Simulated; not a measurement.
# Pr2Fe4, PBE: a self-consistent calculation at fixed positions

Program: an electronic-structure code (development build), plane waves with its own PAW datasets. The cell is disordered. It was generated, and needn't be a real material.

## Input

Lengths are in Å, energies in eV and positions fractional. Keys for the starting density, mixing and convergence are left out.

```yaml
crystal:
  lattice:
    - [5.286114, 0.341268, 0.615528]
    - [-1.135037, 5.211907, -1.377999]
    - [-0.61385, 0.015618, 4.571351]
  atoms:
    - { symbol: Pr, position: [0.702993, 0.602135, 0.034847] }
    - { symbol: Pr, position: [0.330083, 0.291706, 0.447702] }
    - { symbol: Fe, position: [0.236776, 0.804973, 0.029895] }
    - { symbol: Fe, position: [0.471378, 0.835621, 0.577258] }
    - { symbol: Fe, position: [0.995156, 0.196696, 0.914337] }
    - { symbol: Fe, position: [0.800216, 0.115862, 0.377758] }
kpoints:
  mp_grid: { grid: [4, 4, 4], shift: [0.0, 0.0, 0.0] }
magnetization:
  spin_polarized: false
scf:
  occupations: { method: fermi_dirac }
  lower_state_search: "off"
hamiltonian:
  pseudopotentials: { kind: paw }
  xc: pbe
basis:
  ecutwfc: 420
```

## Result

- Free energy: -31785.1640 eV per cell, -5297.5273 eV per atom (its zero depends on the PAW datasets)
- Energy extrapolated to zero smearing: -31784.7183 eV per cell
- Valence electrons: 90
- k-points at the start of the run: 36
- Spin: not polarised

Electrons near each atom are the smooth valence density's integral over a sphere (radii in Å: Pr 1.40, Fe 1.40). The spheres may overlap, only waves up to 11 Å⁻¹ are summed, and the values aren't ionic charges.

| Atom | Electrons |
|---|---|
| Pr 1 | 10.49 |
| Pr 2 | 10.57 |
| Fe 3 | 15.36 |
| Fe 4 | 15.50 |
| Fe 5 | 15.40 |
| Fe 6 | 15.56 |

Long-wave Fourier components of the smooth valence density, as its integral over the cell times exp(-iG·r), in electrons:

| h k l | d, Å | Re | Im |
|---|---|---|---|
| 0 1 0 | 5.289 | 17.3 | -0.79 |
| 1 0 0 | 5.244 | -1.54 | -2.02 |
| 0 0 1 | 4.495 | 3.43 | -3.35 |
| 1 -1 0 | 4.114 | -7.91 | 22.6 |
| 0 1 -1 | 3.880 | -4.89 | 9.48 |
| 1 0 -1 | 3.513 | 14.6 | -5.68 |
| 1 1 0 | 3.427 | 15.5 | -21.6 |
| 1 0 1 | 3.321 | 26.3 | -7.36 |
| 1 -1 1 | 3.251 | -2.67 | -12.6 |
| 0 1 1 | 3.100 | -10.9 | 6.17 |
| 1 1 -1 | 3.002 | -1.29 | -8.57 |
| 1 -1 -1 | 2.857 | 6.00 | -12.6 |
| 0 2 0 | 2.644 | -22.9 | -3.20 |
| 2 0 0 | 2.622 | -4.54 | 10.1 |

This state isn't known to be the ground state.
